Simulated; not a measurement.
# Se2CeRb, r2SCAN: a self-consistent calculation at fixed positions

Program: an electronic-structure code (development build), plane waves with its own PAW datasets. The cell is a known structure type with other elements put in, at an estimated volume. It was generated, and needn't be a real material.

## Input

Lengths are in Å, energies in eV and positions fractional. Keys for the starting density, mixing and convergence are left out.

```yaml
crystal:
  lattice:
    - [4.26135172, 0.0, 0.0]
    - [-2.13067586, 3.69044223, 0.0]
    - [0.0, -2.46029179, 8.06156705]
  atoms:
    - { symbol: Se, position: [0.2322, 0.4644, 0.6966] }
    - { symbol: Se, position: [0.7678, 0.5356, 0.3034] }
    - { symbol: Ce, position: [0.5, 0.0, 0.5] }
    - { symbol: Rb, position: [0.0, 0.0, 0.0] }
kpoints:
  mp_grid: { grid: [5, 5, 3], shift: [0.0, 0.0, 0.5] }
magnetization:
  spin_polarized: false
scf:
  occupations: { method: gaussian, width: 0.0483 }
  lower_state_search: standard
hamiltonian:
  pseudopotentials: { kind: paw }
  xc: r2scan
basis:
  ecutwfc: 500
```

## Result

- Free energy: -20831.3974 eV per cell, -5207.8493 eV per atom (its zero depends on the PAW datasets)
- Energy extrapolated to zero smearing: -20831.3895 eV per cell
- Valence electrons: 53
- k-points at the start of the run: 24
- Spin: not polarised

Electrons near each atom are the smooth valence density's integral over a sphere (radii in Å: Se 1.40, Ce 1.40, Rb 1.40). The spheres may overlap, only waves up to 11 Å⁻¹ are summed, and the values aren't ionic charges.

| Atom | Electrons |
|---|---|
| Se 1 | 15.17 |
| Se 2 | 15.17 |
| Ce 3 | 9.26 |
| Rb 4 | 7.46 |

Long-wave Fourier components of the smooth valence density, as its integral over the cell times exp(-iG·r), in electrons:

| h k l | d, Å | Re | Im |
|---|---|---|---|
| 0 0 1 | 8.062 | -12.4 | 0.00 |
| 0 0 2 | 4.031 | -7.90 | 0.00 |
| 1 0 0 | 3.648 | 1.95 | 0.00 |
| 1 -1 0 | 3.648 | 1.95 | 0.00 |
| 0 1 -1 | 3.648 | 1.95 | 0.00 |
| 1 0 -1 | 3.530 | -12.8 | 0.00 |
| 1 -1 1 | 3.530 | -12.8 | 0.00 |
| 0 1 0 | 3.530 | -12.8 | 0.00 |
| 1 0 1 | 3.150 | 29.8 | 0.00 |
| 1 -1 -1 | 3.150 | 29.8 | 0.00 |
| 0 1 -2 | 3.150 | 29.8 | 0.00 |
| 0 1 1 | 2.934 | 11.1 | 0.00 |
| 1 0 -2 | 2.934 | 11.1 | 0.00 |
| 1 -1 2 | 2.934 | 11.1 | 0.00 |

This state isn't known to be the ground state.
